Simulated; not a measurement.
# Y4Pt2Si4C2, a composed functional: a self-consistent calculation at fixed positions

Program: an electronic-structure code (development build), plane waves with its own PAW datasets. The cell is a known structure type with other elements put in, at an estimated volume. It was generated, and needn't be a real material.

## Input

Lengths are in Å, energies in eV and positions fractional. Keys for the starting density, mixing and convergence are left out.

```yaml
crystal:
  lattice:
    - [7.026343, 0.0, 0.0]
    - [0.0, 7.026343, 0.0]
    - [0.0, 0.0, 4.240768]
  atoms:
    - { symbol: "Y", position: [0.17653, 0.67653, 0.5] }
    - { symbol: "Y", position: [0.32347, 0.17653, 0.5] }
    - { symbol: "Y", position: [0.82347, 0.32347, 0.5] }
    - { symbol: "Y", position: [0.67653, 0.82347, 0.5] }
    - { symbol: Pt, position: [0.0, 0.0, 0.0] }
    - { symbol: Pt, position: [0.5, 0.5, 0.0] }
    - { symbol: Si, position: [0.62546, 0.12546, 0.0] }
    - { symbol: Si, position: [0.87454, 0.62546, 0.0] }
    - { symbol: Si, position: [0.37454, 0.87454, 0.0] }
    - { symbol: Si, position: [0.12546, 0.37454, 0.0] }
    - { symbol: C, position: [0.0, 0.0, 0.5] }
    - { symbol: C, position: [0.5, 0.5, 0.5] }
kpoints:
  mp_grid: { grid: [3, 3, 4], shift: [0.0, 0.0, 0.5] }
magnetization:
  spin_polarized: false
scf:
  occupations: { method: fermi_dirac }
  lower_state_search: "off"
hamiltonian:
  pseudopotentials: { kind: paw }
  xc: { exchange: b88, correlation: pbe }
basis:
  ecutwfc: 420
```

## Result

- Free energy: -43639.8275 eV per cell, -3636.6523 eV per atom (its zero depends on the PAW datasets)
- Energy extrapolated to zero smearing: -43639.6857 eV per cell
- Valence electrons: 104
- k-points at the start of the run: 6
- Spin: not polarised

Electrons near each atom are the smooth valence density's integral over a sphere (radii in Å: Y 1.40, Pt 1.40, Si 1.40, C 1.06). The spheres may overlap, only waves up to 11 Å⁻¹ are summed, and the values aren't ionic charges.

| Atom | Electrons |
|---|---|
| Y 1 | 9.00 |
| Y 2 | 9.00 |
| Y 3 | 9.00 |
| Y 4 | 9.00 |
| Pt 5 | 17.06 |
| Pt 6 | 17.06 |
| Si 7 | 3.37 |
| Si 8 | 3.37 |
| Si 9 | 3.37 |
| Si 10 | 3.37 |
| C 11 | 3.68 |
| C 12 | 3.68 |

Long-wave Fourier components of the smooth valence density, as its integral over the cell times exp(-iG·r), in electrons:

| h k l | d, Å | Re | Im |
|---|---|---|---|
| 1 1 0 | 4.968 | 24.7 | 0.00 |
| 1 -1 0 | 4.968 | 24.7 | 0.00 |
| 0 0 1 | 4.241 | 0.64 | 0.00 |
| 0 2 0 | 3.513 | 15.0 | 0.00 |
| 2 0 0 | 3.513 | 15.0 | 0.00 |
| 1 1 1 | 3.225 | 19.9 | 0.00 |
| 1 1 -1 | 3.225 | 19.9 | 0.00 |
| 1 -1 1 | 3.225 | 19.9 | 0.00 |
| 1 -1 -1 | 3.225 | 19.9 | 0.00 |
| 1 2 0 | 3.142 | -12.2 | 0.00 |
| 1 -2 0 | 3.142 | 12.2 | 0.00 |
| 2 1 0 | 3.142 | 12.2 | 0.00 |
| 2 -1 0 | 3.142 | -12.2 | 0.00 |
| 0 2 1 | 2.705 | 26.5 | 0.00 |

This state isn't known to be the ground state.
